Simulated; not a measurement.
# TiCo2Sn, PBE0: a self-consistent calculation at fixed positions

Program: an electronic-structure code (development build), plane waves with its own PAW datasets. The cell is a known structure type with other elements put in, at an estimated volume. It was generated, and needn't be a real material.

## Input

Lengths are in Å, energies in eV and positions fractional. Keys for the starting density, mixing and convergence are left out.

```yaml
crystal:
  lattice:
    - [0.0, 2.984533, 2.984533]
    - [2.984533, 0.0, 2.984533]
    - [2.984533, 2.984533, 0.0]
  atoms:
    - { symbol: Ti, position: [0.5, 0.5, 0.5] }
    - { symbol: Co, position: [0.25, 0.25, 0.25] }
    - { symbol: Co, position: [0.75, 0.75, 0.75] }
    - { symbol: Sn, position: [0.0, 0.0, 0.0] }
kpoints:
  mp_grid: { grid: [3, 3, 3], shift: [0, 0, 0] }
magnetization:
  spin_polarized: false
scf:
  occupations: { method: fermi_dirac }
hamiltonian:
  pseudopotentials: { kind: paw }
  xc: pbe0
basis:
  ecutwfc: 420
```

## Result

The hybrid ran on the mesh above. Its free energy and density were then corrected to a 5×5×5 mesh, by adding the change that a PBE run showed between the two meshes.

- Free energy: -18775.3289 eV per cell, -4693.8322 eV per atom (its zero depends on the PAW datasets)
- Valence electrons: 60
- k-points at the start of the run: 4
- Spin: not polarised

Electrons near each atom are the smooth valence density's integral over a sphere (radii in Å: Ti 1.40, Co 1.39, Sn 1.40). The spheres may overlap, only waves up to 11 Å⁻¹ are summed, and the values aren't ionic charges.

| Atom | Electrons |
|---|---|
| Ti 1 | 11.12 |
| Co 2 | 17.13 |
| Co 3 | 17.13 |
| Sn 4 | 12.77 |

Long-wave Fourier components of the smooth valence density, as its integral over the cell times exp(-iG·r), in electrons:

| h k l | d, Å | Re | Im |
|---|---|---|---|
| 0 0 1 | 3.446 | 1.10 | 0.00 |
| 0 1 0 | 3.446 | 1.10 | 0.00 |
| 1 0 0 | 3.446 | 1.10 | 0.00 |
| 1 1 1 | 3.446 | 1.10 | 0.00 |
| 0 1 1 | 2.985 | -10.0 | 0.00 |
| 1 0 1 | 2.985 | -10.0 | 0.00 |
| 1 1 0 | 2.985 | -10.0 | 0.00 |
| 0 1 -1 | 2.110 | 30.7 | 0.00 |
| 1 0 -1 | 2.110 | 30.7 | 0.00 |
| 1 1 2 | 2.110 | 30.7 | 0.00 |
| 1 2 1 | 2.110 | 30.7 | 0.00 |
| 1 -1 0 | 2.110 | 30.7 | 0.00 |
| 2 1 1 | 2.110 | 30.7 | 0.00 |
| 0 1 2 | 1.800 | 0.41 | 0.00 |

This state isn't known to be the ground state.
